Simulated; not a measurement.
# Na3SO4F, r2SCAN: a self-consistent calculation at fixed positions

Program: an electronic-structure code (development build), plane waves with its own PAW datasets. The cell is strained, with displaced atoms. It was generated, and needn't be a real material.

## Input

Lengths are in Å, energies in eV and positions fractional. Keys for the starting density, mixing and convergence are left out.

```yaml
crystal:
  lattice:
    - [4.993445, 0.126912, -0.040868]
    - [-0.030002, 4.852556, 0.110975]
    - [-0.201792, -0.051853, 4.693876]
  atoms:
    - { symbol: Na, position: [0.533677, 0.498265, 0.992966] }
    - { symbol: Na, position: [0.997771, 0.50552, 0.476183] }
    - { symbol: Na, position: [0.474117, 0.017193, 0.498078] }
    - { symbol: S, position: [0.493434, 0.500619, 0.527694] }
    - { symbol: O, position: [0.325291, 0.328085, 0.313359] }
    - { symbol: O, position: [0.666576, 0.667235, 0.332505] }
    - { symbol: O, position: [0.330102, 0.699871, 0.663934] }
    - { symbol: O, position: [0.656401, 0.323723, 0.668114] }
    - { symbol: F, position: [0.987702, 0.00779, 0.998615] }
kpoints:
  mp_grid: { grid: [4, 4, 4], shift: [0.0, 0.5, 0.0] }
magnetization:
  spin_polarized: false
scf:
  occupations: { method: fermi_dirac }
  lower_state_search: "off"
hamiltonian:
  pseudopotentials: { kind: paw }
  xc: r2scan
basis:
  ecutwfc: 500
```

## Result

- Free energy: -8452.5469 eV per cell, -939.1719 eV per atom (its zero depends on the PAW datasets)
- Energy extrapolated to zero smearing: -8452.5469 eV per cell
- Valence electrons: 64
- k-points at the start of the run: 32
- Spin: not polarised

Electrons near each atom are the smooth valence density's integral over a sphere (radii in Å: Na 1.40, S 1.32, O 0.95, F 0.96). The spheres may overlap, only waves up to 11 Å⁻¹ are summed, and the values aren't ionic charges.

| Atom | Electrons |
|---|---|
| Na 1 | 9.66 |
| Na 2 | 9.15 |
| Na 3 | 9.72 |
| S 4 | 11.14 |
| O 5 | 6.01 |
| O 6 | 6.05 |
| O 7 | 6.11 |
| O 8 | 6.32 |
| F 9 | 6.65 |

Long-wave Fourier components of the smooth valence density, as the integral over the cell of the density times exp(-iG·r), in electrons:

| h k l | d, Å | Re | Im |
|---|---|---|---|
| 1 0 0 | 4.988 | -15.8 | 0.45 |
| 0 1 0 | 4.853 | -14.4 | -0.69 |
| 0 0 1 | 4.692 | -15.0 | -0.70 |
| 1 1 0 | 3.513 | 6.17 | -1.88 |
| 1 0 -1 | 3.509 | 6.95 | 4.76 |
| 1 -1 0 | 3.444 | 5.99 | -3.43 |
| 0 1 1 | 3.395 | 5.21 | 0.78 |
| 0 1 -1 | 3.351 | 5.98 | -1.83 |
| 1 0 1 | 3.333 | 6.11 | 1.01 |
| 1 1 -1 | 2.849 | 20.3 | -13.9 |
| 1 -1 -1 | 2.838 | 20.5 | 12.0 |
| 1 1 1 | 2.776 | 20.7 | 12.9 |
| 1 -1 1 | 2.719 | 21.5 | -8.86 |
| 2 0 0 | 2.494 | 16.2 | -0.10 |

This state isn't known to be the ground state.
